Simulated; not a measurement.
# W2YCuO8, BLYP: a self-consistent calculation at fixed positions

Program: an electronic-structure code (development build), plane waves with its own PAW datasets. The cell is disordered. It was generated, and needn't be a real material.

## Input

Lengths are in Å, energies in eV and positions fractional. Keys for the starting density, mixing and convergence are left out.

```yaml
crystal:
  lattice:
    - [5.021255, 0.002098, 0.466083]
    - [0.562285, 6.145578, -0.020073]
    - [-1.033158, -0.16971, 4.866152]
  atoms:
    - { symbol: W, position: [0.340998, 0.398611, 0.760332] }
    - { symbol: W, position: [0.874927, 0.40892, 0.092299] }
    - { symbol: "Y", position: [0.334323, 0.724248, 0.283285] }
    - { symbol: Cu, position: [0.886107, 0.179997, 0.569709] }
    - { symbol: O, position: [0.762399, 0.921494, 0.267215] }
    - { symbol: O, position: [0.607156, 0.707618, 0.870985] }
    - { symbol: O, position: [0.991686, 0.021644, 0.068493] }
    - { symbol: O, position: [0.47625, 0.085861, 0.494284] }
    - { symbol: O, position: [0.533936, 0.180906, 0.178083] }
    - { symbol: O, position: [0.26385, 0.991667, 0.716733] }
    - { symbol: O, position: [0.872347, 0.61976, 0.560506] }
    - { symbol: O, position: [0.667381, 0.06184, 0.883663] }
kpoints:
  mp_grid: { grid: [4, 3, 4], shift: [0.0, 0.5, 0.0] }
magnetization:
  spin_polarized: false
scf:
  occupations: { method: gaussian, width: 0.1068 }
  lower_state_search: "off"
hamiltonian:
  pseudopotentials: { kind: paw }
  xc: blyp
basis:
  ecutwfc: 420
```

## Result

- Free energy: -35841.7007 eV per cell, -2986.8084 eV per atom (its zero depends on the PAW datasets)
- Energy extrapolated to zero smearing: -35841.6679 eV per cell
- Valence electrons: 106
- k-points at the start of the run: 26
- Spin: not polarised

Electrons near each atom are the smooth valence density's integral over a sphere (radii in Å: W 1.40, Y 1.40, Cu 1.40, O 0.95). The spheres may overlap, only waves up to 11 Å⁻¹ are summed, and the values aren't ionic charges.

| Atom | Electrons |
|---|---|
| W 1 | 11.92 |
| W 2 | 11.90 |
| Y 3 | 8.68 |
| Cu 4 | 18.44 |
| O 5 | 5.41 |
| O 6 | 5.41 |
| O 7 | 5.41 |
| O 8 | 5.48 |
| O 9 | 5.42 |
| O 10 | 5.40 |
| O 11 | 5.33 |
| O 12 | 5.37 |

Long-wave Fourier components of the smooth valence density, as the integral over the cell of the density times exp(-iG·r), in electrons:

| h k l | d, Å | Re | Im |
|---|---|---|---|
| 0 1 0 | 6.139 | 9.49 | -19.0 |
| 1 0 0 | 4.990 | 2.42 | 15.3 |
| 0 0 1 | 4.939 | -4.54 | 6.59 |
| 1 1 0 | 4.044 | 7.73 | -2.88 |
| 0 1 -1 | 3.938 | -17.0 | 7.59 |
| 0 1 1 | 3.764 | 1.80 | 3.71 |
| 1 0 -1 | 3.725 | -11.0 | 1.60 |
| 1 -1 0 | 3.721 | -9.34 | 14.7 |
| 1 1 -1 | 3.333 | -5.60 | 2.44 |
| 1 0 1 | 3.329 | -1.15 | -1.29 |
| 0 2 0 | 3.070 | 0.73 | -12.8 |
| 1 -1 -1 | 3.054 | 8.03 | -15.2 |
| 1 1 1 | 2.958 | -2.43 | 0.15 |
| 1 -1 1 | 2.895 | 1.79 | 6.26 |

This state isn't known to be the ground state.
